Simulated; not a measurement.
# Sr2Ti4O8, a composed functional: a self-consistent calculation at fixed positions

Program: an electronic-structure code (development build), plane waves with its own PAW datasets. The cell is a known structure type with other elements put in, then strained and with its atoms displaced. It was generated, and needn't be a real material.

## Input

Lengths are in Å, energies in eV and positions fractional. Keys for the starting density, mixing and convergence are left out.

```yaml
crystal:
  lattice:
    - [0.064693, 4.455438, 4.512436]
    - [4.591398, -0.080876, 4.658005]
    - [4.577746, 4.587355, -0.067224]
  atoms:
    - { symbol: Sr, position: [0.027913, 0.949755, 0.011562] }
    - { symbol: Sr, position: [0.252012, 0.224294, 0.257576] }
    - { symbol: Ti, position: [0.620574, 0.632315, 0.639763] }
    - { symbol: Ti, position: [0.118875, 0.694698, 0.59075] }
    - { symbol: Ti, position: [0.626484, 0.603396, 0.135592] }
    - { symbol: Ti, position: [0.601977, 0.122493, 0.645404] }
    - { symbol: O, position: [0.358602, 0.444113, 0.367734] }
    - { symbol: O, position: [0.407123, 0.883097, 0.834734] }
    - { symbol: O, position: [0.414976, 0.401443, 0.8056] }
    - { symbol: O, position: [0.872157, 0.468078, 0.82753] }
    - { symbol: O, position: [0.836619, 0.385617, 0.407578] }
    - { symbol: O, position: [0.85894, 0.858958, 0.867148] }
    - { symbol: O, position: [0.390418, 0.81407, 0.401869] }
    - { symbol: O, position: [0.867621, 0.846848, 0.405255] }
kpoints:
  mp_grid: { grid: [4, 4, 4], shift: [0.5, 0.5, 0.0] }
magnetization:
  spin_polarized: false
scf:
  occupations: { method: fermi_dirac }
  lower_state_search: "off"
hamiltonian:
  pseudopotentials: { kind: paw }
  xc: { exchange: pbe, correlation: lda }
basis:
  ecutwfc: 420
```

## Result

- Free energy: -21885.4133 eV per cell, -1563.2438 eV per atom (its zero depends on the PAW datasets)
- Energy extrapolated to zero smearing: -21885.2279 eV per cell
- Valence electrons: 116
- k-points at the start of the run: 32
- Spin: not polarised

Electrons near each atom are the smooth valence density's integral over a sphere (radii in Å: Sr 1.40, Ti 1.40, O 0.95). The spheres may overlap, only waves up to 11 Å⁻¹ are summed, and the values aren't ionic charges.

| Atom | Electrons |
|---|---|
| Sr 1 | 8.65 |
| Sr 2 | 8.37 |
| Ti 3 | 11.24 |
| Ti 4 | 11.47 |
| Ti 5 | 11.00 |
| Ti 6 | 10.96 |
| O 7 | 5.71 |
| O 8 | 5.83 |
| O 9 | 5.72 |
| O 10 | 5.70 |
| O 11 | 5.71 |
| O 12 | 5.75 |
| O 13 | 5.83 |
| O 14 | 5.76 |

Long-wave Fourier components of the smooth valence density, as its integral over the cell times exp(-iG·r), in electrons:

| h k l | d, Å | Re | Im |
|---|---|---|---|
| 0 1 0 | 5.376 | -8.93 | 18.4 |
| 0 0 1 | 5.355 | -13.5 | 10.9 |
| 1 1 1 | 5.253 | -10.5 | -9.30 |
| 1 0 0 | 5.154 | -10.5 | 7.74 |
| 1 1 0 | 4.615 | 3.05 | -0.42 |
| 1 0 1 | 4.558 | -3.46 | -2.01 |
| 0 1 1 | 4.551 | -0.42 | 0.94 |
| 0 1 -1 | 3.321 | 11.5 | -4.56 |
| 1 2 1 | 3.269 | 11.9 | 3.59 |
| 1 1 2 | 3.240 | 11.1 | -0.29 |
| 1 0 -1 | 3.212 | 11.8 | 5.01 |
| 1 -1 0 | 3.202 | 11.2 | -8.07 |
| 2 1 1 | 3.170 | 10.3 | 0.71 |
| 1 2 0 | 2.823 | 5.96 | 20.3 |

This state isn't known to be the ground state.
